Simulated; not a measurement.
# MgKSnAu, r2SCAN: a self-consistent calculation at fixed positions

Program: an electronic-structure code (development build), plane waves with its own PAW datasets. The cell is disordered. It was generated, and needn't be a real material.

## Input

Lengths are in Å, energies in eV and positions fractional. Keys for the starting density, mixing and convergence are left out.

```yaml
crystal:
  lattice:
    - [4.170427, 0.222547, -1.090519]
    - [-0.135319, 5.077466, 0.799449]
    - [0.762552, 0.923128, 4.784579]
  atoms:
    - { symbol: Mg, position: [0.305025, 0.491258, 0.233029] }
    - { symbol: K, position: [0.728321, 0.998864, 0.2365] }
    - { symbol: Sn, position: [0.279098, 0.690605, 0.671289] }
    - { symbol: Au, position: [0.104059, 0.169808, 0.721914] }
kpoints:
  mp_grid: { grid: [4, 4, 4], shift: [0.5, 0.5, 0.5] }
magnetization:
  spin_polarized: false
scf:
  occupations: { method: fermi_dirac }
  lower_state_search: "off"
hamiltonian:
  pseudopotentials: { kind: paw }
  xc: r2scan
basis:
  ecutwfc: 500
```

## Result

- Free energy: -22670.3747 eV per cell, -5667.5937 eV per atom (its zero depends on the PAW datasets)
- Energy extrapolated to zero smearing: -22670.3475 eV per cell
- Valence electrons: 52
- k-points at the start of the run: 32
- Spin: not polarised

Electrons near each atom are the smooth valence density's integral over a sphere (radii in Å: Mg 1.40, K 1.40, Sn 1.40, Au 1.40). The spheres may overlap, only waves up to 11 Å⁻¹ are summed, and the values aren't ionic charges.

| Atom | Electrons |
|---|---|
| Mg 1 | 9.03 |
| K 2 | 7.96 |
| Sn 3 | 12.45 |
| Au 4 | 17.92 |

Long-wave Fourier components of the smooth valence density, as its integral over the cell times exp(-iG·r), in electrons:

| h k l | d, Å | Re | Im |
|---|---|---|---|
| 0 1 0 | 4.850 | 1.98 | -3.75 |
| 0 0 1 | 4.636 | -6.43 | 9.89 |
| 1 0 0 | 4.300 | 6.29 | -20.6 |
| 0 1 1 | 4.098 | 4.01 | 2.89 |
| 1 0 -1 | 3.298 | -15.0 | -6.46 |
| 1 1 0 | 3.243 | 8.06 | 1.51 |
| 1 -1 0 | 3.193 | 6.16 | 21.5 |
| 1 -1 -1 | 3.065 | -1.39 | -4.34 |
| 1 0 1 | 3.025 | 11.1 | 15.8 |
| 0 1 -1 | 2.904 | -3.01 | -6.62 |
| 1 1 1 | 2.877 | 17.9 | 6.25 |
| 0 2 1 | 2.519 | 17.4 | -16.4 |
| 1 1 -1 | 2.481 | -21.2 | -0.97 |
| 0 1 2 | 2.428 | 1.31 | 5.68 |

This state isn't known to be the ground state.
